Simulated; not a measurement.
# Si2S2Hf2, a composed functional +U: a self-consistent calculation at fixed positions

Program: an electronic-structure code (development build), plane waves with its own PAW datasets. The cell matches entry 1538432 of the Crystallography Open Database, at 0.996 times its volume per atom.

## Input

Lengths are in Å, energies in eV and positions fractional. Keys for the starting density, mixing and convergence are left out.

```yaml
crystal:
  lattice:
    - [3.515663, 0.0, 0.0]
    - [0.0, 3.515663, 0.0]
    - [0.0, 0.0, 7.990142]
  atoms:
    - { symbol: Si, position: [0.0, 0.0, 0.0] }
    - { symbol: Si, position: [0.5, 0.5, 0.0] }
    - { symbol: S, position: [0.0, 0.5, 0.615] }
    - { symbol: S, position: [0.5, 0.0, 0.385] }
    - { symbol: Hf, position: [0.0, 0.5, 0.269] }
    - { symbol: Hf, position: [0.5, 0.0, 0.731] }
kpoints:
  mp_grid: { grid: [5, 5, 3], shift: [0.0, 0.0, 0.0] }
magnetization:
  spin_polarized: false
scf:
  occupations: { method: fermi_dirac }
  lower_state_search: "off"
hamiltonian:
  pseudopotentials: { kind: paw }
  xc: { exchange: r2scan, correlation: pbesol }
  hubbard:
    projectors: all-electron-ortho-atomic
    sites: [{ species: Hf, l: d, u_eff: 3.73 }]
basis:
  ecutwfc: 500
```

## Result

- Free energy: -34590.0842 eV per cell, -5765.0140 eV per atom (its zero depends on the PAW datasets)
- Energy extrapolated to zero smearing: -34590.0549 eV per cell
- Valence electrons: 72
- k-points at the start of the run: 12
- Spin: not polarised

Electrons near each atom are the smooth valence density's integral over a sphere (radii in Å: Si 1.40, S 1.32, Hf 1.40). The spheres may overlap, only waves up to 11 Å⁻¹ are summed, and the values aren't ionic charges.

| Atom | Electrons |
|---|---|
| Si 1 | 3.79 |
| Si 2 | 3.79 |
| S 3 | 5.63 |
| S 4 | 5.63 |
| Hf 5 | 23.93 |
| Hf 6 | 23.93 |

Eigenvalues of the Hubbard occupation matrices (for one spin):

- Hf 5 5d: 0.23 0.23 0.30 0.33 0.33
- Hf 6 5d: 0.23 0.23 0.30 0.33 0.33

Long-wave Fourier components of the smooth valence density, as its integral over the cell times exp(-iG·r), in electrons:

| h k l | d, Å | Re | Im |
|---|---|---|---|
| 0 0 1 | 7.990 | -7.00 | 0.00 |
| 0 0 2 | 3.995 | -34.3 | 0.00 |
| 0 1 1 | 3.218 | 0.00 | 32.0 |
| 0 1 -1 | 3.218 | 0.00 | -32.0 |
| 1 0 1 | 3.218 | 0.00 | -32.0 |
| 1 0 -1 | 3.218 | 0.00 | 32.0 |
| 0 0 3 | 2.663 | 14.8 | 0.00 |
| 0 1 2 | 2.639 | 0.00 | -3.20 |
| 0 1 -2 | 2.639 | 0.00 | 3.20 |
| 1 0 2 | 2.639 | 0.00 | 3.20 |
| 1 0 -2 | 2.639 | 0.00 | -3.20 |
| 1 1 0 | 2.486 | -32.6 | 0.00 |
| 1 -1 0 | 2.486 | -32.6 | 0.00 |
| 1 1 1 | 2.374 | 6.74 | 0.00 |

This state isn't known to be the ground state.
